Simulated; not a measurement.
# Ag2Ga2S4, PBE with spin-orbit coupling: a self-consistent calculation at fixed positions

Program: an electronic-structure code (development build), plane waves with its own PAW datasets. The cell is strained, with displaced atoms. It was generated, and needn't be a real material.

## Input

Lengths are in Å, energies in eV and positions fractional. Keys for the starting density, mixing and convergence are left out.

```yaml
crystal:
  lattice:
    - [-0.028022, 5.815406, 0.147999]
    - [5.746275, -0.028022, 0.111969]
    - [2.759109, 2.76149, -5.013961]
  atoms:
    - { symbol: Ag, position: [0.99927, 0.003796, 0.000838] }
    - { symbol: Ag, position: [0.748762, 0.24974, 0.492428] }
    - { symbol: Ga, position: [0.490251, 0.496459, 0.009876] }
    - { symbol: Ga, position: [0.257657, 0.740262, 0.487949] }
    - { symbol: S, position: [0.376708, 0.400899, 0.755187] }
    - { symbol: S, position: [0.581632, 0.117088, 0.260927] }
    - { symbol: S, position: [0.876003, 0.840409, 0.753791] }
    - { symbol: S, position: [0.166955, 0.629545, 0.247529] }
kpoints:
  mp_grid: { grid: [4, 4, 4], shift: [0.0, 0.0, 0.5] }
magnetization:
  noncollinear: true
  spin_orbit: true
scf:
  occupations: { method: fermi_dirac }
hamiltonian:
  pseudopotentials: { kind: paw_fr }
  xc: pbe
basis:
  ecutwfc: 420
```

## Result

- Free energy: -26363.9828 eV per cell, -3295.4978 eV per atom (its zero depends on the PAW datasets)
- Energy extrapolated to zero smearing: -26363.9827 eV per cell
- Valence electrons: 88
- k-points at the start of the run: 32
- Spin: spinor wavefunctions, with every site's spin moment under 0.01 μB

Electrons near each atom are the smooth valence density's integral over a sphere (radii in Å: Ag 1.40, Ga 1.40, S 1.32). The spheres may overlap, only waves up to 11 Å⁻¹ are summed, and the values aren't ionic charges.

| Atom | Electrons |
|---|---|
| Ag 1 | 18.06 |
| Ag 2 | 18.06 |
| Ga 3 | 12.28 |
| Ga 4 | 12.34 |
| S 5 | 5.45 |
| S 6 | 5.44 |
| S 7 | 5.37 |
| S 8 | 5.54 |

Long-wave Fourier components of the smooth valence density, as the integral over the cell of the density times exp(-iG·r), in electrons:

| h k l | d, Å | Re | Im |
|---|---|---|---|
| 1 0 0 | 5.172 | 2.86 | 2.94 |
| 0 0 1 | 5.136 | 0.05 | -2.34 |
| 0 1 0 | 5.099 | 3.57 | -4.41 |
| 1 0 1 | 4.949 | 4.30 | -3.70 |
| 0 1 1 | 4.931 | 4.58 | 3.99 |
| 1 -1 0 | 4.107 | 0.11 | 1.63 |
| 1 1 1 | 4.061 | -0.07 | -1.94 |
| 1 1 0 | 3.289 | 45.5 | 12.6 |
| 1 -1 -1 | 3.221 | 45.0 | -12.4 |
| 1 -1 1 | 3.195 | 45.5 | 11.9 |
| 1 1 2 | 3.091 | 43.5 | -8.68 |
| 1 0 -1 | 3.018 | 5.58 | -5.87 |
| 0 1 -1 | 2.993 | 4.49 | 3.69 |
| 2 0 1 | 2.905 | 33.1 | 1.53 |

This state isn't known to be the ground state.
